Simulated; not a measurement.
# Cu2Sc2O4, PBE: a self-consistent calculation at fixed positions

Program: an electronic-structure code (development build), plane waves with its own PAW datasets. The cell is a slab in vacuum. It was generated, and needn't be a real material.

## Input

Lengths are in Å, energies in eV and positions fractional. Keys for the starting density, mixing and convergence are left out.

```yaml
crystal:
  lattice:
    - [11.009946, 0.0, 0.0]
    - [-0.019004, -3.17858, 0.0]
    - [0.0, 0.0, 10.761776]
  atoms:
    - { symbol: Cu, position: [0.237388, 0.09213, 0.210956] }
    - { symbol: Cu, position: [0.741825, 0.641409, 0.123323] }
    - { symbol: Sc, position: [0.994607, 0.072165, 0.049339] }
    - { symbol: Sc, position: [0.517218, 0.112536, 0.049442] }
    - { symbol: O, position: [0.08067, 0.08092, 0.195831] }
    - { symbol: O, position: [0.594805, 0.559701, 0.123019] }
    - { symbol: O, position: [0.413291, 0.075198, 0.20941] }
    - { symbol: O, position: [0.904227, 0.576958, 0.124652] }
kpoints:
  mp_grid: { grid: [2, 6, 1], shift: [0.5, 0.0, 0.0] }
magnetization:
  spin_polarized: false
scf:
  occupations: { method: fermi_dirac }
  lower_state_search: "off"
hamiltonian:
  pseudopotentials: { kind: paw }
  xc: pbe
basis:
  ecutwfc: 420
```

## Result

- Free energy: -19790.6121 eV per cell, -2473.8265 eV per atom (its zero depends on the PAW datasets)
- Energy extrapolated to zero smearing: -19790.5195 eV per cell
- Valence electrons: 84
- k-points at the start of the run: 6
- Spin: not polarised

Electrons near each atom are the smooth valence density's integral over a sphere (radii in Å: Cu 1.40, Sc 1.40, O 0.95). The spheres may overlap, only waves up to 11 Å⁻¹ are summed, and the values aren't ionic charges.

| Atom | Electrons |
|---|---|
| Cu 1 | 18.91 |
| Cu 2 | 19.65 |
| Sc 3 | 10.21 |
| Sc 4 | 10.12 |
| O 5 | 5.69 |
| O 6 | 5.87 |
| O 7 | 5.48 |
| O 8 | 5.68 |

Long-wave Fourier components of the smooth valence density, as its integral over the cell times exp(-iG·r), in electrons:

| h k l | d, Å | Re | Im |
|---|---|---|---|
| 1 0 0 | 11.010 | 0.65 | 2.19 |
| 0 0 1 | 10.762 | 49.0 | -57.2 |
| 1 0 1 | 7.696 | -5.30 | 12.1 |
| 1 0 -1 | 7.696 | 5.61 | 13.6 |
| 2 0 0 | 5.505 | -7.09 | -5.47 |
| 0 0 2 | 5.381 | -9.71 | -53.3 |
| 2 0 1 | 4.901 | 0.26 | 11.1 |
| 2 0 -1 | 4.901 | 7.80 | -17.9 |
| 1 0 2 | 4.834 | 11.8 | 20.4 |
| 1 0 -2 | 4.834 | -13.5 | 21.4 |
| 2 0 2 | 3.848 | 17.2 | 8.52 |
| 2 0 -2 | 3.848 | 25.1 | -7.31 |
| 3 0 0 | 3.670 | -0.43 | 2.62 |
| 0 0 3 | 3.587 | -27.0 | -12.9 |

This state isn't known to be the ground state.
